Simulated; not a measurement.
# Br8Pa2, BLYP with spin-orbit coupling: a self-consistent calculation at fixed positions

Program: an electronic-structure code (development build), plane waves with its own PAW datasets. The cell matches entry 1527192 of the Crystallography Open Database, at 1.012 times its volume per atom.

## Input

Lengths are in Å, energies in eV and positions fractional. Keys for the starting density, mixing and convergence are left out.

```yaml
crystal:
  lattice:
    - [-4.428821, 4.428821, 3.993668]
    - [4.428821, -4.428821, 3.993668]
    - [4.428821, 4.428821, -3.993668]
  atoms:
    - { symbol: Br, position: [0.361, 0.804, 0.557] }
    - { symbol: Br, position: [0.804, 0.747, 0.443] }
    - { symbol: Br, position: [0.747, 0.804, 0.943] }
    - { symbol: Br, position: [0.804, 0.361, 0.057] }
    - { symbol: Br, position: [0.639, 0.196, 0.443] }
    - { symbol: Br, position: [0.196, 0.639, 0.943] }
    - { symbol: Br, position: [0.253, 0.196, 0.057] }
    - { symbol: Br, position: [0.196, 0.253, 0.557] }
    - { symbol: Pa, position: [0.125, 0.875, 0.25] }
    - { symbol: Pa, position: [0.875, 0.125, 0.75] }
kpoints:
  mp_grid: { grid: [3, 3, 3], shift: [0.0, 0.0, 0.0] }
magnetization:
  noncollinear: true
  spin_orbit: true
scf:
  occupations: { method: fermi_dirac }
hamiltonian:
  pseudopotentials: { kind: paw_fr }
  xc: blyp
basis:
  ecutwfc: 420
```

## Result

- Free energy: -49895.8906 eV per cell, -4989.5891 eV per atom (its zero depends on the PAW datasets)
- Energy extrapolated to zero smearing: -49895.6503 eV per cell
- Valence electrons: 82
- k-points at the start of the run: 27 (the crystal's symmetry wasn't imposed)
- Spin: spinor wavefunctions, with every site's spin moment under 0.01 μB

Electrons near each atom are the smooth valence density's integral over a sphere (radii in Å: Br 1.40, Pa 1.40). The spheres may overlap, only waves up to 11 Å⁻¹ are summed, and the values aren't ionic charges.

| Atom | Electrons |
|---|---|
| Br 1 | 6.15 |
| Br 2 | 6.15 |
| Br 3 | 6.15 |
| Br 4 | 6.15 |
| Br 5 | 6.15 |
| Br 6 | 6.15 |
| Br 7 | 6.15 |
| Br 8 | 6.15 |
| Pa 9 | 9.64 |
| Pa 10 | 9.64 |

Long-wave Fourier components of the smooth valence density, as its integral over the cell times exp(-iG·r), in electrons:

| h k l | d, Å | Re | Im |
|---|---|---|---|
| 1 0 -1 | 5.932 | 13.5 | 0.00 |
| 0 1 0 | 5.932 | 13.5 | 0.00 |
| 0 1 -1 | 5.932 | -13.5 | 0.00 |
| 1 0 0 | 5.932 | 13.5 | 0.00 |
| 1 -1 1 | 4.429 | -19.7 | 0.00 |
| 1 -1 -1 | 4.429 | 19.7 | 0.00 |
| 0 1 1 | 3.549 | -0.12 | 0.00 |
| 0 1 -2 | 3.549 | 0.12 | 0.00 |
| 1 0 -2 | 3.549 | 0.12 | 0.00 |
| 1 -2 0 | 3.549 | 0.12 | 0.00 |
| 1 -2 1 | 3.549 | 0.12 | 0.00 |
| 2 -1 0 | 3.549 | 0.12 | 0.00 |
| 2 -1 -1 | 3.549 | -0.12 | 0.00 |
| 1 0 1 | 3.549 | 0.12 | 0.00 |

A later search on this cell and these settings reached a lower state, so the state above isn't the ground state.
